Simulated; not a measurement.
# O6Ti2Co2, r2SCAN: a self-consistent calculation at fixed positions

Program: an electronic-structure code (development build), plane waves with its own PAW datasets. The cell is strained, with displaced atoms. It was generated, and needn't be a real material.

## Input

Lengths are in Å, energies in eV and positions fractional. Keys for the starting density, mixing and convergence are left out.

```yaml
crystal:
  lattice:
    - [2.23615, -4.333451, 0.028821]
    - [-0.009754, 2.771409, -4.107307]
    - [3.04981, 4.339657, -0.011772]
  atoms:
    - { symbol: O, position: [0.490949, 0.719697, 0.64308] }
    - { symbol: O, position: [0.276897, 0.129121, 0.645033] }
    - { symbol: O, position: [0.875095, 0.507921, 0.647274] }
    - { symbol: O, position: [0.507758, 0.280363, 0.354787] }
    - { symbol: O, position: [0.713562, 0.85769, 0.364782] }
    - { symbol: O, position: [0.117741, 0.488208, 0.357961] }
    - { symbol: Ti, position: [0.148606, 0.853651, 0.448744] }
    - { symbol: Ti, position: [0.843057, 0.145146, 0.540622] }
    - { symbol: Co, position: [0.357133, 0.652917, 0.055913] }
    - { symbol: Co, position: [0.652005, 0.354004, 0.942542] }
kpoints:
  mp_grid: { grid: [5, 5, 4], shift: [0.0, 0.5, 0.5] }
magnetization:
  spin_polarized: false
scf:
  occupations: { method: fermi_dirac, width: 0.0848 }
  lower_state_search: "off"
hamiltonian:
  pseudopotentials: { kind: paw }
  xc: r2scan
basis:
  ecutwfc: 500
```

## Result

- Free energy: -18676.4366 eV per cell, -1867.6437 eV per atom (its zero depends on the PAW datasets)
- Energy extrapolated to zero smearing: -18676.3316 eV per cell
- Valence electrons: 94
- k-points at the start of the run: 50
- Spin: not polarised

Electrons near each atom are the smooth valence density's integral over a sphere (radii in Å: O 0.95, Ti 1.40, Co 1.39). The spheres may overlap, only waves up to 11 Å⁻¹ are summed, and the values aren't ionic charges.

| Atom | Electrons |
|---|---|
| O 1 | 5.85 |
| O 2 | 5.85 |
| O 3 | 5.84 |
| O 4 | 5.86 |
| O 5 | 5.88 |
| O 6 | 5.86 |
| Ti 7 | 13.11 |
| Ti 8 | 13.40 |
| Co 9 | 16.59 |
| Co 10 | 16.63 |

Long-wave Fourier components of the smooth valence density, as the integral over the cell of the density times exp(-iG·r), in electrons:

| h k l | d, Å | Re | Im |
|---|---|---|---|
| 0 0 1 | 4.492 | -10.2 | -0.17 |
| 0 1 0 | 4.093 | -11.6 | 0.55 |
| 1 -1 -1 | 4.057 | -12.2 | -0.17 |
| 1 0 0 | 4.017 | -11.8 | 0.81 |
| 1 -1 0 | 3.608 | -12.3 | -0.18 |
| 0 1 1 | 3.598 | -12.7 | -0.12 |
| 1 0 -1 | 3.582 | -12.6 | -0.06 |
| 0 1 -1 | 2.661 | -25.7 | 0.36 |
| 1 -1 -2 | 2.637 | -25.4 | 1.44 |
| 1 0 1 | 2.625 | -25.3 | -0.11 |
| 1 -2 -1 | 2.477 | 24.5 | 0.20 |
| 1 1 0 | 2.451 | 23.6 | -1.43 |
| 2 -1 -1 | 2.438 | 24.3 | -0.95 |
| 1 -1 1 | 2.283 | 4.17 | -0.15 |

This state isn't known to be the ground state. Spin polarisation was switched off, and a magnetic state may lie much lower.
